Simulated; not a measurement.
# Th2Mg4, RPBE: a self-consistent calculation at fixed positions

Program: an electronic-structure code (development build), plane waves with its own PAW datasets. The cell is strained, with displaced atoms. It was generated, and needn't be a real material.

## Input

Lengths are in Å, energies in eV and positions fractional. Keys for the starting density, mixing and convergence are left out.

```yaml
crystal:
  lattice:
    - [-0.009132, 4.270934, 4.249591]
    - [4.380861, -0.067307, 4.307766]
    - [4.359224, 4.307471, -0.045669]
  atoms:
    - { symbol: Th, position: [0.027031, 0.025011, 0.014909] }
    - { symbol: Th, position: [0.160483, 0.266745, 0.267499] }
    - { symbol: Mg, position: [0.643247, 0.662132, 0.625623] }
    - { symbol: Mg, position: [0.137065, 0.652481, 0.609687] }
    - { symbol: Mg, position: [0.609448, 0.607687, 0.09519] }
    - { symbol: Mg, position: [0.653413, 0.115153, 0.657223] }
kpoints:
  mp_grid: { grid: [4, 4, 4], shift: [0.0, 0.5, 0.5] }
magnetization:
  spin_polarized: false
scf:
  occupations: { method: fermi_dirac, width: 0.0655 }
  lower_state_search: "off"
hamiltonian:
  pseudopotentials: { kind: paw }
  xc: rpbe
basis:
  ecutwfc: 420
```

## Result

- Free energy: -34209.1486 eV per cell, -5701.5248 eV per atom (its zero depends on the PAW datasets)
- Energy extrapolated to zero smearing: -34209.1090 eV per cell
- Valence electrons: 64
- k-points at the start of the run: 32
- Spin: not polarised

Electrons near each atom are the smooth valence density's integral over a sphere (radii in Å: Th 1.40, Mg 1.40). The spheres may overlap, only waves up to 11 Å⁻¹ are summed, and the values aren't ionic charges.

| Atom | Electrons |
|---|---|
| Th 1 | 8.53 |
| Th 2 | 8.54 |
| Mg 3 | 8.96 |
| Mg 4 | 8.96 |
| Mg 5 | 9.01 |
| Mg 6 | 8.99 |

Long-wave Fourier components of the smooth valence density, as its integral over the cell times exp(-iG·r), in electrons:

| h k l | d, Å | Re | Im |
|---|---|---|---|
| 0 1 0 | 5.060 | -2.83 | 5.09 |
| 0 0 1 | 5.027 | -3.45 | 5.47 |
| 1 0 0 | 4.969 | 0.45 | 4.92 |
| 1 1 1 | 4.955 | -5.77 | -9.28 |
| 0 1 1 | 4.375 | -3.90 | -0.45 |
| 1 0 1 | 4.322 | -6.09 | -4.44 |
| 1 1 0 | 4.301 | 2.23 | -4.82 |
| 0 1 -1 | 3.086 | 7.66 | -5.08 |
| 1 -1 0 | 3.085 | 7.14 | 4.18 |
| 1 2 1 | 3.071 | 7.09 | 5.79 |
| 1 1 2 | 3.064 | 7.70 | -6.38 |
| 1 0 -1 | 3.063 | 6.91 | 3.33 |
| 2 1 1 | 3.012 | 4.49 | 5.60 |
| 0 2 1 | 2.644 | 18.0 | 5.18 |

This state isn't known to be the ground state.
